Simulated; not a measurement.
# F6CdPt, PBE: a self-consistent calculation at fixed positions

Program: an electronic-structure code (development build), plane waves with its own PAW datasets. The cell is strained, with displaced atoms. It was generated, and needn't be a real material.

## Input

Lengths are in Å, energies in eV and positions fractional. Keys for the starting density, mixing and convergence are left out.

```yaml
crystal:
  lattice:
    - [5.057321, 0.023211, -0.041812]
    - [-2.508559, 4.246475, 0.066608]
    - [-2.561781, 1.458014, 4.796045]
  atoms:
    - { symbol: F, position: [0.243766, 0.086905, 0.737212] }
    - { symbol: F, position: [0.982021, 0.361778, 0.851068] }
    - { symbol: F, position: [0.581034, 0.715781, 0.765656] }
    - { symbol: F, position: [0.754891, 0.917414, 0.217861] }
    - { symbol: F, position: [0.082815, 0.63883, 0.22125] }
    - { symbol: F, position: [0.348198, 0.234528, 0.235451] }
    - { symbol: Cd, position: [0.510906, 0.464829, 0.54146] }
    - { symbol: Pt, position: [0.962236, 0.00905, 0.982556] }
kpoints:
  mp_grid: { grid: [4, 5, 4], shift: [0.0, 0.0, 0.0] }
magnetization:
  spin_polarized: false
scf:
  occupations: { method: fermi_dirac, width: 0.0128 }
  lower_state_search: "off"
hamiltonian:
  pseudopotentials: { kind: paw }
  xc: pbe
basis:
  ecutwfc: 420
```

## Result

- Free energy: -25616.8207 eV per cell, -3202.1026 eV per atom (its zero depends on the PAW datasets)
- Energy extrapolated to zero smearing: -25616.8207 eV per cell
- Valence electrons: 80
- k-points at the start of the run: 42
- Spin: not polarised

Electrons near each atom are the smooth valence density's integral over a sphere (radii in Å: F 0.96, Cd 1.40, Pt 1.40). The spheres may overlap, only waves up to 11 Å⁻¹ are summed, and the values aren't ionic charges.

| Atom | Electrons |
|---|---|
| F 1 | 6.76 |
| F 2 | 7.37 |
| F 3 | 6.75 |
| F 4 | 6.78 |
| F 5 | 6.79 |
| F 6 | 6.74 |
| Cd 7 | 19.15 |
| Pt 8 | 19.27 |

Long-wave Fourier components of the smooth valence density, as the integral over the cell of the density times exp(-iG·r), in electrons:

| h k l | d, Å | Re | Im |
|---|---|---|---|
| 0 0 1 | 4.759 | 4.91 | 4.67 |
| 1 -1 -1 | 4.173 | -1.48 | 4.69 |
| 1 0 0 | 4.171 | 0.05 | -0.31 |
| 0 1 0 | 4.056 | -0.30 | -4.32 |
| 1 0 -1 | 3.730 | 30.2 | 7.95 |
| 0 1 1 | 3.691 | 27.3 | -1.98 |
| 1 -1 0 | 3.661 | 30.9 | 1.87 |
| 1 -1 -2 | 2.789 | 19.9 | 7.52 |
| 1 0 1 | 2.759 | 24.8 | -1.34 |
| 0 1 -1 | 2.707 | 16.3 | 4.31 |
| 2 -1 -1 | 2.528 | 11.0 | 3.09 |
| 1 1 0 | 2.485 | 6.51 | 1.89 |
| 1 -2 -1 | 2.465 | 1.20 | -0.09 |
| 0 1 2 | 2.395 | -2.46 | -1.51 |

This state isn't known to be the ground state.
